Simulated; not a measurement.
# I2Sb2F4Mn2, r2SCAN: a self-consistent calculation at fixed positions

Program: an electronic-structure code (development build), plane waves with its own PAW datasets. The cell is a known structure type with other elements put in, at an estimated volume. It was generated, and needn't be a real material.

## Input

Lengths are in Å, energies in eV and positions fractional. Keys for the starting density, mixing and convergence are left out.

```yaml
crystal:
  lattice:
    - [0.0, 3.703993, 0.0]
    - [6.111831, -1.851996, 0.0]
    - [0.205551, 0.0, -9.271701]
  atoms:
    - { symbol: I, position: [0.36336, 0.72672, 0.9229] }
    - { symbol: I, position: [0.63664, 0.27328, 0.0771] }
    - { symbol: Sb, position: [0.29385, 0.5877, 0.31524] }
    - { symbol: Sb, position: [0.70615, 0.4123, 0.68476] }
    - { symbol: F, position: [0.07442, 0.14884, 0.74199] }
    - { symbol: F, position: [0.92558, 0.85116, 0.25801] }
    - { symbol: F, position: [0.3611, 0.7222, 0.55477] }
    - { symbol: F, position: [0.6389, 0.2778, 0.44523] }
    - { symbol: Mn, position: [0.0, 0.0, 0.5] }
    - { symbol: Mn, position: [0.0, 0.0, 0.0] }
kpoints:
  mp_grid: { grid: [5, 3, 2], shift: [0.0, 0.5, 0.5] }
magnetization:
  spin_polarized: false
scf:
  occupations: { method: methfessel_paxton, width: 0.0248 }
  lower_state_search: "off"
hamiltonian:
  pseudopotentials: { kind: paw }
  xc: r2scan
basis:
  ecutwfc: 500
```

## Result

- Free energy: -39091.9886 eV per cell, -3909.1989 eV per atom (its zero depends on the PAW datasets)
- Energy extrapolated to zero smearing: -39091.9882 eV per cell
- Valence electrons: 122
- k-points at the start of the run: 15
- Spin: not polarised

Electrons near each atom are the smooth valence density's integral over a sphere (radii in Å: I 1.40, Sb 1.40, F 0.96, Mn 1.40). The spheres may overlap, only waves up to 11 Å⁻¹ are summed, and the values aren't ionic charges.

| Atom | Electrons |
|---|---|
| I 1 | 15.15 |
| I 2 | 15.15 |
| Sb 3 | 12.65 |
| Sb 4 | 12.65 |
| F 5 | 6.65 |
| F 6 | 6.65 |
| F 7 | 6.64 |
| F 8 | 6.64 |
| Mn 9 | 13.66 |
| Mn 10 | 14.30 |

Long-wave Fourier components of the smooth valence density, as its integral over the cell times exp(-iG·r), in electrons:

| h k l | d, Å | Re | Im |
|---|---|---|---|
| 0 0 1 | 9.272 | 3.61 | 0.00 |
| 0 1 0 | 6.110 | 6.57 | 0.00 |
| 0 1 1 | 5.155 | 11.1 | 0.00 |
| 0 1 -1 | 5.051 | 1.66 | 0.00 |
| 0 0 2 | 4.636 | 21.7 | 0.00 |
| 0 1 2 | 3.733 | 3.80 | 0.00 |
| 0 1 -2 | 3.654 | 44.4 | 0.00 |
| 1 -1 0 | 3.545 | 5.19 | 0.00 |
| 1 0 0 | 3.545 | 5.18 | 0.00 |
| 1 0 1 | 3.318 | -4.95 | 0.00 |
| 1 -1 -1 | 3.318 | -4.95 | 0.00 |
| 1 -1 1 | 3.304 | -3.46 | 0.00 |
| 1 0 -1 | 3.304 | -3.46 | 0.00 |
| 0 0 3 | 3.091 | 15.5 | 0.00 |

This state isn't known to be the ground state.
